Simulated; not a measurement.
# Pb2Be4O8, r2SCAN: a self-consistent calculation at fixed positions

Program: an electronic-structure code (development build), plane waves with its own PAW datasets. The cell is a known structure type with other elements put in, at an estimated volume. It was generated, and needn't be a real material.

## Input

Lengths are in Å, energies in eV and positions fractional. Keys for the starting density, mixing and convergence are left out.

```yaml
crystal:
  lattice:
    - [-8.020586, 0.0, 0.0]
    - [0.0, 0.0, 4.8078]
    - [0.0, 4.378227, 2.4039]
  atoms:
    - { symbol: Pb, position: [0.75, 0.9704, 0.0598] }
    - { symbol: Pb, position: [0.25, 0.0302, 0.9402] }
    - { symbol: Be, position: [0.9459, 0.361, 0.3434] }
    - { symbol: Be, position: [0.0541, 0.7044, 0.6566] }
    - { symbol: Be, position: [0.5541, 0.361, 0.3434] }
    - { symbol: Be, position: [0.4459, 0.7044, 0.6566] }
    - { symbol: O, position: [0.9436, 0.9969, 0.3816] }
    - { symbol: O, position: [0.0564, 0.3785, 0.6184] }
    - { symbol: O, position: [0.5564, 0.9969, 0.3816] }
    - { symbol: O, position: [0.4436, 0.3785, 0.6184] }
    - { symbol: O, position: [0.0, 0.6412, 0.0] }
    - { symbol: O, position: [0.5, 0.6412, 0.0] }
    - { symbol: O, position: [0.75, 0.4678, 0.3698] }
    - { symbol: O, position: [0.25, 0.8376, 0.6302] }
kpoints:
  mp_grid: { grid: [3, 4, 4], shift: [0.0, 0.0, 0.0] }
magnetization:
  spin_polarized: false
scf:
  occupations: { method: fermi_dirac }
  lower_state_search: "off"
hamiltonian:
  pseudopotentials: { kind: paw }
  xc: r2scan
basis:
  ecutwfc: 500
```

## Result

- Free energy: -28766.8253 eV per cell, -2054.7732 eV per atom (its zero depends on the PAW datasets)
- Energy extrapolated to zero smearing: -28766.6936 eV per cell
- Valence electrons: 84
- k-points at the start of the run: 14
- Spin: not polarised

Electrons near each atom are the smooth valence density's integral over a sphere (radii in Å: Pb 1.40, Be 1.31, O 0.95). The spheres may overlap, only waves up to 11 Å⁻¹ are summed, and the values aren't ionic charges.

| Atom | Electrons |
|---|---|
| Pb 1 | 11.80 |
| Pb 2 | 11.80 |
| Be 3 | 4.06 |
| Be 4 | 4.06 |
| Be 5 | 4.06 |
| Be 6 | 4.06 |
| O 7 | 5.70 |
| O 8 | 5.70 |
| O 9 | 5.70 |
| O 10 | 5.70 |
| O 11 | 5.66 |
| O 12 | 5.66 |
| O 13 | 5.72 |
| O 14 | 5.72 |

Long-wave Fourier components of the smooth valence density, as its integral over the cell times exp(-iG·r), in electrons:

| h k l | d, Å | Re | Im |
|---|---|---|---|
| 0 0 1 | 4.378 | 3.78 | 0.00 |
| 0 1 0 | 4.214 | 11.1 | 4.81 |
| 0 1 1 | 4.214 | 11.1 | 4.81 |
| 2 0 0 | 4.010 | -0.17 | 0.00 |
| 1 0 1 | 3.843 | 19.8 | 0.00 |
| 1 0 -1 | 3.843 | -19.8 | 0.00 |
| 1 1 0 | 3.731 | 0.40 | -1.70 |
| 1 1 1 | 3.731 | -0.40 | 1.70 |
| 1 -1 0 | 3.731 | -0.40 | -1.70 |
| 1 -1 -1 | 3.731 | 0.40 | 1.70 |
| 2 0 1 | 2.957 | -9.23 | 0.00 |
| 2 0 -1 | 2.957 | -9.23 | 0.00 |
| 2 1 0 | 2.905 | -16.4 | -0.42 |
| 2 1 1 | 2.905 | -16.4 | -0.42 |

This state isn't known to be the ground state.
